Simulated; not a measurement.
# B2LiCr, a composed functional: a self-consistent calculation at fixed positions

Program: an electronic-structure code (development build), plane waves with its own PAW datasets. The cell is a known structure type with other elements put in, at an estimated volume. It was generated, and needn't be a real material.

## Input

Lengths are in Å, energies in eV and positions fractional. Keys for the starting density, mixing and convergence are left out.

```yaml
crystal:
  lattice:
    - [2.800423, 0.0, 0.0]
    - [-1.400212, 2.425238, 0.0]
    - [0.0, -1.616822, 4.643596]
  atoms:
    - { symbol: B, position: [0.2416, 0.4832, 0.7248] }
    - { symbol: B, position: [0.7584, 0.5168, 0.2752] }
    - { symbol: Li, position: [0.0, 0.0, 0.0] }
    - { symbol: Cr, position: [0.5, 0.0, 0.5] }
kpoints:
  mp_grid: { grid: [7, 8, 4], shift: [0.0, 0.0, 0.0] }
magnetization:
  spin_polarized: false
scf:
  occupations: { method: gaussian, width: 0.0783 }
  lower_state_search: "off"
hamiltonian:
  pseudopotentials: { kind: paw }
  xc:
    exchange: { pbe: { weight: 1.0, kappa: 1.162, mu: 0.1027 } }
    correlation: pbesol
basis:
  ecutwfc: 420
```

## Result

- Free energy: -3845.7204 eV per cell, -961.4301 eV per atom (its zero depends on the PAW datasets)
- Energy extrapolated to zero smearing: -3845.7161 eV per cell
- Valence electrons: 23
- k-points at the start of the run: 114
- Spin: not polarised

Electrons near each atom are the smooth valence density's integral over a sphere (radii in Å: B 1.15, Li 1.40, Cr 1.40). The spheres may overlap, only waves up to 11 Å⁻¹ are summed, and the values aren't ionic charges.

| Atom | Electrons |
|---|---|
| B 1 | 3.17 |
| B 2 | 3.17 |
| Li 3 | 4.09 |
| Cr 4 | 15.12 |

Long-wave Fourier components of the smooth valence density, as its integral over the cell times exp(-iG·r), in electrons:

| h k l | d, Å | Re | Im |
|---|---|---|---|
| 0 0 1 | 4.644 | -10.0 | 0.00 |
| 0 1 -1 | 2.389 | -6.12 | 0.00 |
| 1 -1 0 | 2.389 | -6.12 | 0.00 |
| 1 0 0 | 2.389 | -6.12 | 0.00 |
| 0 0 2 | 2.322 | 7.70 | 0.00 |
| 0 1 0 | 2.290 | 7.74 | 0.00 |
| 1 -1 1 | 2.290 | 7.74 | 0.00 |
| 1 0 -1 | 2.290 | 7.74 | 0.00 |
| 0 1 -2 | 1.990 | 8.88 | 0.00 |
| 1 -1 -1 | 1.990 | 8.87 | 0.00 |
| 1 0 1 | 1.990 | 8.87 | 0.00 |
| 0 1 1 | 1.829 | -4.18 | 0.00 |
| 1 0 -2 | 1.829 | -4.18 | 0.00 |
| 1 -1 2 | 1.829 | -4.18 | 0.00 |

This state isn't known to be the ground state.
